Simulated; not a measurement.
# Ca4H6Ag2, r2SCAN: a self-consistent calculation at fixed positions

Program: an electronic-structure code (development build), plane waves with its own PAW datasets. The cell is a known structure type with other elements put in, then strained and with its atoms displaced. It was generated, and needn't be a real material.

## Input

Lengths are in Å, energies in eV and positions fractional. Keys for the starting density, mixing and convergence are left out.

```yaml
crystal:
  lattice:
    - [-3.844378, 6.766361, 0.0045]
    - [3.886067, 0.026791, 4.055423]
    - [3.856072, 6.773117, 0.073438]
  atoms:
    - { symbol: Ca, position: [0.271314, 0.497985, 0.766947] }
    - { symbol: Ca, position: [0.762971, 0.484118, 0.246236] }
    - { symbol: Ca, position: [0.252528, 0.506625, 0.221073] }
    - { symbol: Ca, position: [0.737084, 0.488444, 0.758281] }
    - { symbol: H, position: [0.830795, 0.99219, 0.305627] }
    - { symbol: H, position: [0.21458, 0.053566, 0.638294] }
    - { symbol: H, position: [0.676067, 0.006798, 0.153103] }
    - { symbol: H, position: [0.289843, 0.984334, 0.848497] }
    - { symbol: H, position: [0.134572, 0.993922, 0.19395] }
    - { symbol: H, position: [0.826821, 0.997688, 0.834083] }
    - { symbol: Ag, position: [0.689692, 0.055994, 0.620004] }
    - { symbol: Ag, position: [0.300357, 0.988855, 0.345275] }
kpoints:
  mp_grid: { grid: [4, 5, 4], shift: [0.0, 0.5, 0.5] }
magnetization:
  spin_polarized: false
scf:
  occupations: { method: cold, width: 0.1058 }
  lower_state_search: "off"
hamiltonian:
  pseudopotentials: { kind: paw }
  xc: r2scan
basis:
  ecutwfc: 500
```

## Result

- Free energy: -22588.2849 eV per cell, -1882.3571 eV per atom (its zero depends on the PAW datasets)
- Energy extrapolated to zero smearing: -22588.2858 eV per cell
- Valence electrons: 84
- k-points at the start of the run: 40
- Spin: not polarised

Electrons near each atom are the smooth valence density's integral over a sphere (radii in Å: Ca 1.40, H 0.66, Ag 1.40). The spheres may overlap, only waves up to 11 Å⁻¹ are summed, and the values aren't ionic charges.

| Atom | Electrons |
|---|---|
| Ca 1 | 8.32 |
| Ca 2 | 8.38 |
| Ca 3 | 8.39 |
| Ca 4 | 8.38 |
| H 5 | 0.54 |
| H 6 | 0.53 |
| H 7 | 0.52 |
| H 8 | 0.55 |
| H 9 | 0.55 |
| H 10 | 0.54 |
| Ag 11 | 18.21 |
| Ag 12 | 18.11 |

Long-wave Fourier components of the smooth valence density, as its integral over the cell times exp(-iG·r), in electrons:

| h k l | d, Å | Re | Im |
|---|---|---|---|
| 1 0 1 | 6.769 | -15.9 | -6.51 |
| 0 1 1 | 5.201 | -17.1 | 0.43 |
| 1 -1 0 | 5.167 | -16.4 | -2.86 |
| 1 0 0 | 5.117 | -11.3 | -0.30 |
| 0 0 1 | 5.093 | -17.5 | -2.45 |
| 0 1 0 | 4.020 | 6.93 | -5.28 |
| 1 -1 -1 | 3.850 | 27.5 | 1.27 |
| 1 1 2 | 3.533 | 25.5 | 3.84 |
| 2 0 1 | 3.503 | 23.9 | 4.34 |
| 2 -1 1 | 3.501 | 26.8 | 8.04 |
| 1 0 2 | 3.480 | 24.6 | 5.92 |
| 1 1 1 | 3.474 | -16.8 | 2.57 |
| 1 -1 1 | 3.439 | -6.96 | 1.50 |
| 2 0 2 | 3.385 | 7.88 | -5.30 |

This state isn't known to be the ground state.
